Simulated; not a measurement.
# V4As2, a composed functional: a self-consistent calculation at fixed positions

Program: an electronic-structure code (development build), plane waves with its own PAW datasets. The cell is a known structure type with other elements put in, at an estimated volume. It was generated, and needn't be a real material.

## Input

Lengths are in Å, energies in eV and positions fractional. Keys for the starting density, mixing and convergence are left out.

```yaml
crystal:
  lattice:
    - [3.78267061, 0.0, 0.0]
    - [0.0, 3.78267061, 0.0]
    - [0.0, 0.0, 6.22936045]
  atoms:
    - { symbol: V, position: [0.0, 0.0, 0.0], spin: 2.0 }
    - { symbol: V, position: [0.5, 0.5, 0.0], spin: -2.0 }
    - { symbol: V, position: [0.0, 0.5, 0.33], spin: 2.0 }
    - { symbol: V, position: [0.5, 0.0, 0.67], spin: -2.0 }
    - { symbol: As, position: [0.0, 0.5, 0.735] }
    - { symbol: As, position: [0.5, 0.0, 0.265] }
kpoints:
  mp_grid: { grid: [5, 5, 3], shift: [0, 0, 0] }
magnetization:
  spin_polarized: true
scf:
  occupations: { method: fermi_dirac }
hamiltonian:
  pseudopotentials: { kind: paw }
  xc:
    exchange: pbe
    correlation: pbe
    exx: { coeff: 0.181, omega: 0.235 }
basis:
  ecutwfc: 420
```

## Result

- Free energy: -21362.4940 eV per cell, -3560.4157 eV per atom (its zero depends on the PAW datasets)
- Energy extrapolated to zero smearing: -21362.4672 eV per cell
- Valence electrons: 82
- k-points at the start of the run: 18
- Spin: collinear
- Total spin moment of the cell: about 0.0 μB

Electrons near each atom are the smooth valence density's integral over a sphere (radii in Å: V 1.40, As 1.40). The spheres may overlap, only waves up to 11 Å⁻¹ are summed, and the values aren't ionic charges. The spin moments are the program's own, from other spheres that don't overlap.

| Atom | Electrons | Spin moment, μB |
|---|---|---|
| V 1 | 12.62 | 1.33 |
| V 2 | 12.62 | -1.33 |
| V 3 | 12.14 | 1.97 |
| V 4 | 12.14 | -1.97 |
| As 5 | 14.58 | 0.02 |
| As 6 | 14.58 | -0.02 |

Long-wave Fourier components of the smooth valence density, as its integral over the cell times exp(-iG·r), in electrons:

| h k l | d, Å | Re | Im |
|---|---|---|---|
| 0 0 1 | 6.229 | 9.53 | 0.00 |
| 0 1 1 | 3.233 | 0.00 | -5.57 |
| 0 1 -1 | 3.233 | 0.00 | 5.57 |
| 1 0 1 | 3.233 | 0.00 | 5.60 |
| 1 0 -1 | 3.233 | 0.00 | -5.60 |
| 0 0 2 | 3.115 | -12.2 | 0.00 |
| 1 1 0 | 2.675 | -18.6 | 0.00 |
| 1 -1 0 | 2.675 | -18.6 | 0.00 |
| 1 1 1 | 2.458 | 22.6 | 0.00 |
| 1 1 -1 | 2.458 | 22.6 | 0.00 |
| 1 -1 1 | 2.458 | 22.6 | 0.00 |
| 1 -1 -1 | 2.458 | 22.6 | 0.00 |
| 0 1 2 | 2.405 | 0.00 | -8.34 |
| 0 1 -2 | 2.405 | 0.00 | 8.34 |

This state isn't known to be the ground state.
